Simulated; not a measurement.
# Rh12Sr, r2SCAN: a self-consistent calculation at fixed positions

Program: an electronic-structure code (development build), plane waves with its own PAW datasets. The system is an isolated atom, molecule or cluster in a periodic box.

## Input

Lengths are in Å, energies in eV and positions fractional. Keys for the starting density, mixing and convergence are left out.

```yaml
crystal:
  lattice:
    - [16.068462, 0.0, 0.0]
    - [0.0, 16.068462, 0.0]
    - [0.0, 0.0, 16.068462]
  atoms:
    - { symbol: Rh, position: [0.559042919, 0.559042919, 0.322871242] }
    - { symbol: Rh, position: [0.440957081, 0.440957081, 0.322871242] }
    - { symbol: Rh, position: [0.559042919, 0.322871242, 0.559042919] }
    - { symbol: Rh, position: [0.440957081, 0.322871242, 0.440957081] }
    - { symbol: Rh, position: [0.677128758, 0.440957081, 0.559042919] }
    - { symbol: Rh, position: [0.677128758, 0.559042919, 0.440957081] }
    - { symbol: Rh, position: [0.322871242, 0.559042919, 0.559042919] }
    - { symbol: Rh, position: [0.322871242, 0.440957081, 0.440957081] }
    - { symbol: Rh, position: [0.559042919, 0.677128758, 0.440957081] }
    - { symbol: Rh, position: [0.440957081, 0.677128758, 0.559042919] }
    - { symbol: Rh, position: [0.559042919, 0.440957081, 0.677128758] }
    - { symbol: Rh, position: [0.440957081, 0.559042919, 0.677128758] }
    - { symbol: Sr, position: [0.5, 0.5, 0.5] }
kpoints:
  mp_grid: { grid: [1, 1, 1], shift: [0.0, 0.0, 0.0] }
magnetization:
  spin_polarized: false
scf:
  occupations: { method: fermi_dirac }
  lower_state_search: "off"
hamiltonian:
  pseudopotentials: { kind: paw }
  xc: r2scan
basis:
  ecutwfc: 500
```

## Result

- Free energy: -80503.9537 eV per cell, -6192.6118 eV per atom (its zero depends on the PAW datasets)
- Energy extrapolated to zero smearing: -80503.2860 eV per cell
- Valence electrons: 214
- k-points at the start of the run: 1
- Spin: not polarised

Electrons near each atom are the smooth valence density's integral over a sphere (radii in Å: Rh 1.40, Sr 1.40). The spheres may overlap, only waves up to 11 Å⁻¹ are summed, and the values aren't ionic charges.

| Atom | Electrons |
|---|---|
| Rh 1 | 15.91 |
| Rh 2 | 15.91 |
| Rh 3 | 15.91 |
| Rh 4 | 15.91 |
| Rh 5 | 15.91 |
| Rh 6 | 15.91 |
| Rh 7 | 15.91 |
| Rh 8 | 15.91 |
| Rh 9 | 15.91 |
| Rh 10 | 15.91 |
| Rh 11 | 15.91 |
| Rh 12 | 15.91 |
| Sr 13 | 8.11 |

Long-wave Fourier components of the smooth valence density, as its integral over the cell times exp(-iG·r), in electrons:

| h k l | d, Å | Re | Im |
|---|---|---|---|
| 0 0 1 | 16.069 | -164 | 0.00 |
| 0 1 0 | 16.069 | -164 | 0.00 |
| 1 0 0 | 16.069 | -164 | 0.00 |
| 0 1 1 | 11.362 | 120 | 0.00 |
| 0 1 -1 | 11.362 | 120 | 0.00 |
| 1 0 1 | 11.362 | 120 | 0.00 |
| 1 0 -1 | 11.362 | 120 | 0.00 |
| 1 1 0 | 11.362 | 120 | 0.00 |
| 1 -1 0 | 11.362 | 120 | 0.00 |
| 1 1 1 | 9.277 | -83.5 | 22.7 |
| 1 1 -1 | 9.277 | -83.5 | -22.7 |
| 1 -1 1 | 9.277 | -83.5 | -22.7 |
| 1 -1 -1 | 9.277 | -83.5 | 22.7 |
| 0 0 2 | 8.034 | 63.5 | 0.00 |

This state isn't known to be the ground state.
